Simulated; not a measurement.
# O6Ge3, PBE: a self-consistent calculation at fixed positions

Program: an electronic-structure code (development build), plane waves with its own PAW datasets. The cell is a known structure type with other elements put in, at an estimated volume. It was generated, and needn't be a real material.

## Input

Lengths are in Å, energies in eV and positions fractional. Keys for the starting density, mixing and convergence are left out.

```yaml
crystal:
  lattice:
    - [2.454789, 4.251818, 0.0]
    - [-2.454789, 4.251818, 0.0]
    - [0.0, 0.0, 5.456689]
  atoms:
    - { symbol: O, position: [0.409, 0.886, 0.767] }
    - { symbol: O, position: [0.705, 0.409, 0.43367] }
    - { symbol: O, position: [0.886, 0.705, 0.10033] }
    - { symbol: O, position: [0.295, 0.114, 0.233] }
    - { symbol: O, position: [0.114, 0.591, 0.56633] }
    - { symbol: O, position: [0.591, 0.295, 0.89967] }
    - { symbol: Ge, position: [0.456, 0.544, 0.6667] }
    - { symbol: Ge, position: [0.0, 0.456, 0.33337] }
    - { symbol: Ge, position: [0.544, 0.0, 3.0e-05] }
kpoints:
  mp_grid: { grid: [4, 4, 4], shift: [0.0, 0.0, 0.5] }
magnetization:
  spin_polarized: false
scf:
  occupations: { method: fermi_dirac, width: 0.0519 }
  lower_state_search: "off"
hamiltonian:
  pseudopotentials: { kind: paw }
  xc: pbe
basis:
  ecutwfc: 420
```

## Result

- Free energy: -16286.8844 eV per cell, -1809.6538 eV per atom (its zero depends on the PAW datasets)
- Energy extrapolated to zero smearing: -16286.8844 eV per cell
- Valence electrons: 78
- k-points at the start of the run: 12
- Spin: not polarised

Electrons near each atom are the smooth valence density's integral over a sphere (radii in Å: O 0.95, Ge 1.40). The spheres may overlap, only waves up to 11 Å⁻¹ are summed, and the values aren't ionic charges.

| Atom | Electrons |
|---|---|
| O 1 | 6.00 |
| O 2 | 6.00 |
| O 3 | 6.00 |
| O 4 | 6.00 |
| O 5 | 6.00 |
| O 6 | 6.00 |
| Ge 7 | 16.29 |
| Ge 8 | 16.29 |
| Ge 9 | 16.29 |

Long-wave Fourier components of the smooth valence density, as its integral over the cell times exp(-iG·r), in electrons:

| h k l | d, Å | Re | Im |
|---|---|---|---|
| 0 1 0 | 4.252 | -14.0 | 0.00 |
| 1 0 0 | 4.252 | -14.0 | 0.00 |
| 1 1 0 | 4.252 | -14.0 | 0.00 |
| 0 1 1 | 3.354 | 18.0 | 0.00 |
| 0 1 -1 | 3.354 | 33.3 | 0.01 |
| 1 0 1 | 3.354 | -8.98 | -15.5 |
| 1 0 -1 | 3.354 | -16.6 | 28.8 |
| 1 1 1 | 3.354 | -16.6 | 28.8 |
| 1 1 -1 | 3.354 | -8.97 | -15.6 |
| 1 2 0 | 2.455 | -15.6 | -4.42 |
| 1 -1 0 | 2.455 | -15.6 | -4.42 |
| 2 1 0 | 2.455 | -15.6 | 4.42 |
| 0 1 2 | 2.296 | 18.1 | -0.01 |
| 0 1 -2 | 2.296 | -6.67 | 0.01 |

This state isn't known to be the ground state.
